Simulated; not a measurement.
# As4In2Zn2, r2SCAN: a self-consistent calculation at fixed positions

Program: an electronic-structure code (development build), plane waves with its own PAW datasets. The cell is a known structure type with other elements put in, then strained and with its atoms displaced. It was generated, and needn't be a real material.

## Input

Lengths are in Å, energies in eV and positions fractional. Keys for the starting density, mixing and convergence are left out.

```yaml
crystal:
  lattice:
    - [0.01532, 5.719954, 0.020529]
    - [5.828154, 0.01532, -0.010247]
    - [2.931812, 2.847452, -5.861876]
  atoms:
    - { symbol: As, position: [0.360575, 0.371656, 0.753744] }
    - { symbol: As, position: [0.617555, 0.150276, 0.22823] }
    - { symbol: As, position: [0.917494, 0.889142, 0.701345] }
    - { symbol: As, position: [0.131723, 0.605184, 0.246919] }
    - { symbol: In, position: [0.500379, 0.516553, 0.002997] }
    - { symbol: In, position: [0.25983, 0.733499, 0.49907] }
    - { symbol: Zn, position: [0.997725, 0.03309, 0.995023] }
    - { symbol: Zn, position: [0.741104, 0.260729, 0.519972] }
kpoints:
  mp_grid: { grid: [4, 4, 3], shift: [0.5, 0.5, 0.0] }
magnetization:
  spin_polarized: false
scf:
  occupations: { method: gaussian, width: 0.0549 }
  lower_state_search: "off"
hamiltonian:
  pseudopotentials: { kind: paw }
  xc: r2scan
basis:
  ecutwfc: 500
```

## Result

- Free energy: -37332.9682 eV per cell, -4666.6210 eV per atom (its zero depends on the PAW datasets)
- Energy extrapolated to zero smearing: -37332.9653 eV per cell
- Valence electrons: 110
- k-points at the start of the run: 24
- Spin: not polarised

Electrons near each atom are the smooth valence density's integral over a sphere (radii in Å: As 1.40, In 1.40, Zn 1.40). The spheres may overlap, only waves up to 11 Å⁻¹ are summed, and the values aren't ionic charges.

| Atom | Electrons |
|---|---|
| As 1 | 14.29 |
| As 2 | 14.20 |
| As 3 | 14.17 |
| As 4 | 14.23 |
| In 5 | 11.75 |
| In 6 | 11.79 |
| Zn 7 | 11.23 |
| Zn 8 | 11.26 |

Long-wave Fourier components of the smooth valence density, as its integral over the cell times exp(-iG·r), in electrons:

| h k l | d, Å | Re | Im |
|---|---|---|---|
| 0 0 1 | 5.867 | -1.54 | 0.91 |
| 0 1 1 | 5.227 | -0.40 | -1.54 |
| 0 1 0 | 5.212 | -3.67 | -4.61 |
| 1 0 0 | 5.156 | 0.86 | -4.20 |
| 1 0 1 | 5.127 | -1.96 | 2.72 |
| 1 1 1 | 4.093 | -0.12 | -0.82 |
| 1 -1 0 | 4.071 | 0.12 | 1.70 |
| 1 1 0 | 3.361 | 37.0 | 40.1 |
| 1 -1 -1 | 3.357 | 28.4 | -38.3 |
| 1 1 2 | 3.353 | 40.3 | -46.8 |
| 1 -1 1 | 3.333 | 29.8 | 43.8 |
| 0 1 2 | 3.253 | 2.28 | -2.99 |
| 0 1 -1 | 3.242 | -0.31 | -6.52 |
| 1 0 -1 | 3.239 | -3.39 | -4.39 |

This state isn't known to be the ground state.
